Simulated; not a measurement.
# RbPbF3, revPBE: a self-consistent calculation at fixed positions

Program: an electronic-structure code (development build), plane waves with its own PAW datasets. The cell is a known structure type with other elements put in, at an estimated volume. It was generated, and needn't be a real material.

## Input

Lengths are in Å, energies in eV and positions fractional. Keys for the starting density, mixing and convergence are left out.

```yaml
crystal:
  lattice:
    - [4.569119, 0.0, 0.0]
    - [0.0, 4.569119, 0.0]
    - [0.0, 0.0, 4.569119]
  atoms:
    - { symbol: Rb, position: [0.0, 0.0, 0.0] }
    - { symbol: Pb, position: [0.5, 0.5, 0.5] }
    - { symbol: F, position: [0.0, 0.5, 0.5] }
    - { symbol: F, position: [0.5, 0.0, 0.5] }
    - { symbol: F, position: [0.5, 0.5, 0.0] }
kpoints:
  mp_grid: { grid: [4, 4, 4], shift: [0.5, 0.5, 0.5] }
magnetization:
  spin_polarized: false
scf:
  occupations: { method: fermi_dirac, width: 0.1396 }
  lower_state_search: "off"
hamiltonian:
  pseudopotentials: { kind: paw }
  xc: revpbe
basis:
  ecutwfc: 420
```

## Result

- Free energy: -17622.3778 eV per cell, -3524.4756 eV per atom (its zero depends on the PAW datasets)
- Energy extrapolated to zero smearing: -17622.3778 eV per cell
- Valence electrons: 44
- k-points at the start of the run: 4
- Spin: not polarised

Electrons near each atom are the smooth valence density's integral over a sphere (radii in Å: Rb 1.40, Pb 1.40, F 0.96). The spheres may overlap, only waves up to 11 Å⁻¹ are summed, and the values aren't ionic charges.

| Atom | Electrons |
|---|---|
| Rb 1 | 7.45 |
| Pb 2 | 12.05 |
| F 3 | 6.72 |
| F 4 | 6.72 |
| F 5 | 6.72 |

Long-wave Fourier components of the smooth valence density, as its integral over the cell times exp(-iG·r), in electrons:

| h k l | d, Å | Re | Im |
|---|---|---|---|
| 0 0 1 | 4.569 | -10.6 | 0.00 |
| 0 1 0 | 4.569 | -10.6 | 0.00 |
| 1 0 0 | 4.569 | -10.6 | 0.00 |
| 0 1 1 | 3.231 | 6.86 | 0.00 |
| 0 1 -1 | 3.231 | 6.86 | 0.00 |
| 1 0 1 | 3.231 | 6.86 | 0.00 |
| 1 0 -1 | 3.231 | 6.86 | 0.00 |
| 1 1 0 | 3.231 | 6.86 | 0.00 |
| 1 -1 0 | 3.231 | 6.86 | 0.00 |
| 1 1 1 | 2.638 | 12.3 | 0.00 |
| 1 1 -1 | 2.638 | 12.3 | 0.00 |
| 1 -1 1 | 2.638 | 12.3 | 0.00 |
| 1 -1 -1 | 2.638 | 12.3 | 0.00 |
| 0 0 2 | 2.285 | 21.7 | 0.00 |

This state isn't known to be the ground state.
